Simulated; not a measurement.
# Ga2Dy2RuCaF6, PBE: a self-consistent calculation at fixed positions

Program: an electronic-structure code (development build), plane waves with its own PAW datasets. The cell is a stack of two films. It was generated, and needn't be a real material.

## Input

Lengths are in Å, energies in eV and positions fractional. Keys for the starting density, mixing and convergence are left out.

```yaml
crystal:
  lattice:
    - [5.589882, -0.168988, 0.163452]
    - [-1.857336, -4.329676, -0.042931]
    - [0.258537, -0.03166, 9.398232]
  atoms:
    - { symbol: Ga, position: [0.535638, 0.828076, 0.104056] }
    - { symbol: Ga, position: [0.24572, 0.682622, 0.301979] }
    - { symbol: Dy, position: [0.128985, 0.091963, 0.125673] }
    - { symbol: Dy, position: [0.707565, 0.390097, 0.316273] }
    - { symbol: Ru, position: [0.716115, 0.048185, 0.54382] }
    - { symbol: Ca, position: [0.053257, 0.793389, 0.819167] }
    - { symbol: F, position: [0.428159, 0.835349, 0.652032] }
    - { symbol: F, position: [0.51304, 0.33077, 0.527533] }
    - { symbol: F, position: [0.307824, 0.28124, 0.871583] }
    - { symbol: F, position: [0.738016, 0.763315, 0.942097] }
    - { symbol: F, position: [0.934826, 0.951651, 0.602411] }
    - { symbol: F, position: [0.871688, 0.388846, 0.729392] }
kpoints:
  mp_grid: { grid: [4, 4, 2], shift: [0.0, 0.5, 0.5] }
magnetization:
  spin_polarized: false
scf:
  occupations: { method: fermi_dirac }
  lower_state_search: "off"
hamiltonian:
  pseudopotentials: { kind: paw }
  xc: pbe
basis:
  ecutwfc: 420
```

## Result

- Free energy: -41315.8941 eV per cell, -3442.9912 eV per atom (its zero depends on the PAW datasets)
- Energy extrapolated to zero smearing: -41315.0740 eV per cell
- Valence electrons: 134
- k-points at the start of the run: 16
- Spin: not polarised

Electrons near each atom are the smooth valence density's integral over a sphere (radii in Å: Ga 1.40, Dy 1.40, Ru 1.40, Ca 1.40, F 0.96). The spheres may overlap, only waves up to 11 Å⁻¹ are summed, and the values aren't ionic charges.

| Atom | Electrons |
|---|---|
| Ga 1 | 12.20 |
| Ga 2 | 12.05 |
| Dy 3 | 17.90 |
| Dy 4 | 18.00 |
| Ru 5 | 16.51 |
| Ca 6 | 8.80 |
| F 7 | 6.75 |
| F 8 | 6.70 |
| F 9 | 6.65 |
| F 10 | 6.73 |
| F 11 | 7.02 |
| F 12 | 6.71 |

Long-wave Fourier components of the smooth valence density, as its integral over the cell times exp(-iG·r), in electrons:

| h k l | d, Å | Re | Im |
|---|---|---|---|
| 0 0 1 | 9.387 | -5.08 | -12.3 |
| 1 0 0 | 5.198 | -3.87 | 10.8 |
| 0 0 2 | 4.693 | -7.30 | -14.0 |
| 1 0 1 | 4.656 | 2.79 | -13.5 |
| 1 0 -1 | 4.446 | 14.4 | -29.1 |
| 0 1 0 | 4.384 | 15.7 | 1.58 |
| 1 -1 0 | 4.192 | -0.81 | -2.19 |
| 0 1 1 | 3.978 | 2.32 | 18.4 |
| 0 1 -1 | 3.966 | 8.75 | 3.89 |
| 1 -1 1 | 3.885 | 22.4 | 4.84 |
| 1 -1 -1 | 3.772 | 27.2 | -4.10 |
| 1 0 2 | 3.582 | -15.3 | 13.5 |
| 1 0 -2 | 3.393 | -9.77 | 10.7 |
| 0 1 2 | 3.211 | 22.2 | -38.5 |

This state isn't known to be the ground state.
